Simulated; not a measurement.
# Mn2, LDA: a self-consistent calculation at fixed positions

Program: an electronic-structure code (development build), plane waves with its own PAW datasets. The cell is a known structure type with other elements put in, at an estimated volume. It was generated, and needn't be a real material.

## Input

Lengths are in Å, energies in eV and positions fractional. Keys for the starting density, mixing and convergence are left out.

```yaml
crystal:
  lattice:
    - [2.61925955, 0.0, 0.0]
    - [-1.30962977, 2.26834531, 0.0]
    - [0.0, 0.0, 4.24320047]
  atoms:
    - { symbol: Mn, position: [0.333333333, 0.666666667, 0.25], spin: 4.07, spin_axis: [0.0, 0.0, 1.0] }
    - { symbol: Mn, position: [0.666666667, 0.333333333, 0.75], spin: 4.07, spin_axis: [1.0, 0.0, 0.0] }
kpoints:
  mp_grid: { grid: [8, 8, 4], shift: [0.0, 0.0, 0.0] }
magnetization:
  noncollinear: true
  spin_orbit: false
scf:
  occupations: { method: fermi_dirac, width: 0.0749 }
hamiltonian:
  pseudopotentials: { kind: paw }
  xc: lda
basis:
  ecutwfc: 420
```

## Result

The moments were held by a constraint that the input above leaves out: spin_locking {"lock_directions": true}.

- Free energy: -7681.7911 eV per cell, -3840.8955 eV per atom (its zero depends on the PAW datasets)
- Energy extrapolated to zero smearing: -7681.7555 eV per cell
- Valence electrons: 30
- k-points at the start of the run: 30
- Spin: spinor wavefunctions, with every site's spin moment under 0.01 μB

Electrons near each atom are the smooth valence density's integral over a sphere (radii in Å: Mn 1.40). The spheres may overlap, only waves up to 11 Å⁻¹ are summed, and the values aren't ionic charges.

| Atom | Electrons |
|---|---|
| Mn 1 | 14.74 |
| Mn 2 | 14.74 |

Long-wave Fourier components of the smooth valence density, as its integral over the cell times exp(-iG·r), in electrons:

| h k l | d, Å | Re | Im |
|---|---|---|---|
| 0 1 0 | 2.268 | -8.38 | 0.00 |
| 1 0 0 | 2.268 | -8.38 | 0.00 |
| 1 -1 0 | 2.268 | -8.38 | 0.00 |
| 0 0 2 | 2.122 | -15.7 | 0.00 |
| 0 1 1 | 2.000 | 12.8 | 0.00 |
| 0 1 -1 | 2.000 | -12.8 | 0.00 |
| 1 0 1 | 2.000 | -12.8 | 0.00 |
| 1 0 -1 | 2.000 | 12.8 | 0.00 |
| 1 -1 1 | 2.000 | 12.8 | 0.00 |
| 1 -1 -1 | 2.000 | -12.8 | 0.00 |
| 0 1 2 | 1.550 | 5.42 | 0.00 |
| 0 1 -2 | 1.550 | 5.42 | 0.00 |
| 1 0 2 | 1.550 | 5.42 | 0.00 |
| 1 0 -2 | 1.550 | 5.42 | 0.00 |
